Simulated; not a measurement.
# Mo2O4, PBE: a self-consistent calculation at fixed positions

Program: an electronic-structure code (development build), plane waves with its own PAW datasets. The cell is a known structure type with other elements put in, at an estimated volume. It was generated, and needn't be a real material.

## Input

Lengths are in Å, energies in eV and positions fractional. Keys for the starting density, mixing and convergence are left out.

```yaml
crystal:
  lattice:
    - [4.61649731, 0.0, 0.0]
    - [0.0, 4.61649731, 0.0]
    - [0.0, 0.0, 3.03466225]
  atoms:
    - { symbol: Mo, position: [0.0, 0.0, 0.0], spin: 2.0 }
    - { symbol: Mo, position: [0.5, 0.5, 0.5], spin: 2.0 }
    - { symbol: O, position: [0.304, 0.304, 0.0] }
    - { symbol: O, position: [0.696, 0.696, 0.0] }
    - { symbol: O, position: [0.804, 0.196, 0.5] }
    - { symbol: O, position: [0.196, 0.804, 0.5] }
kpoints:
  mp_grid: { grid: [4, 4, 6], shift: [0.0, 0.0, 0.0] }
magnetization:
  spin_polarized: true
scf:
  occupations: { method: fermi_dirac }
hamiltonian:
  pseudopotentials: { kind: paw }
  xc: pbe
basis:
  ecutwfc: 420
```

## Result

- Free energy: -12182.1032 eV per cell, -2030.3505 eV per atom (its zero depends on the PAW datasets)
- Energy extrapolated to zero smearing: -12182.0248 eV per cell
- Valence electrons: 52
- k-points at the start of the run: 24
- Spin: collinear
- Total spin moment of the cell: about 1.3 μB

Electrons near each atom are the smooth valence density's integral over a sphere (radii in Å: Mo 1.40, O 0.95). The spheres may overlap, only waves up to 11 Å⁻¹ are summed, and the values aren't ionic charges. The spin moments are the program's own, from other spheres that don't overlap.

| Atom | Electrons | Spin moment, μB |
|---|---|---|
| Mo 1 | 13.40 | 0.36 |
| Mo 2 | 13.40 | 0.36 |
| O 3 | 5.82 | 0.02 |
| O 4 | 5.82 | 0.02 |
| O 5 | 5.82 | 0.02 |
| O 6 | 5.82 | 0.02 |

Long-wave Fourier components of the smooth valence density, as its integral over the cell times exp(-iG·r), in electrons:

| h k l | d, Å | Re | Im |
|---|---|---|---|
| 1 1 0 | 3.264 | 18.5 | 0.00 |
| 1 -1 0 | 3.264 | 18.5 | 0.00 |
| 0 1 1 | 2.536 | 7.40 | 0.00 |
| 0 1 -1 | 2.536 | 7.40 | 0.00 |
| 1 0 1 | 2.536 | 7.40 | 0.00 |
| 1 0 -1 | 2.536 | 7.40 | 0.00 |
| 0 2 0 | 2.308 | -0.08 | 0.00 |
| 2 0 0 | 2.308 | -0.08 | 0.00 |
| 1 1 1 | 2.223 | -12.3 | 0.00 |
| 1 1 -1 | 2.223 | -12.3 | 0.00 |
| 1 -1 1 | 2.223 | 12.3 | 0.00 |
| 1 -1 -1 | 2.223 | 12.3 | 0.00 |
| 1 2 0 | 2.065 | 7.51 | 0.00 |
| 1 -2 0 | 2.065 | -7.51 | 0.00 |

This state isn't known to be the ground state.
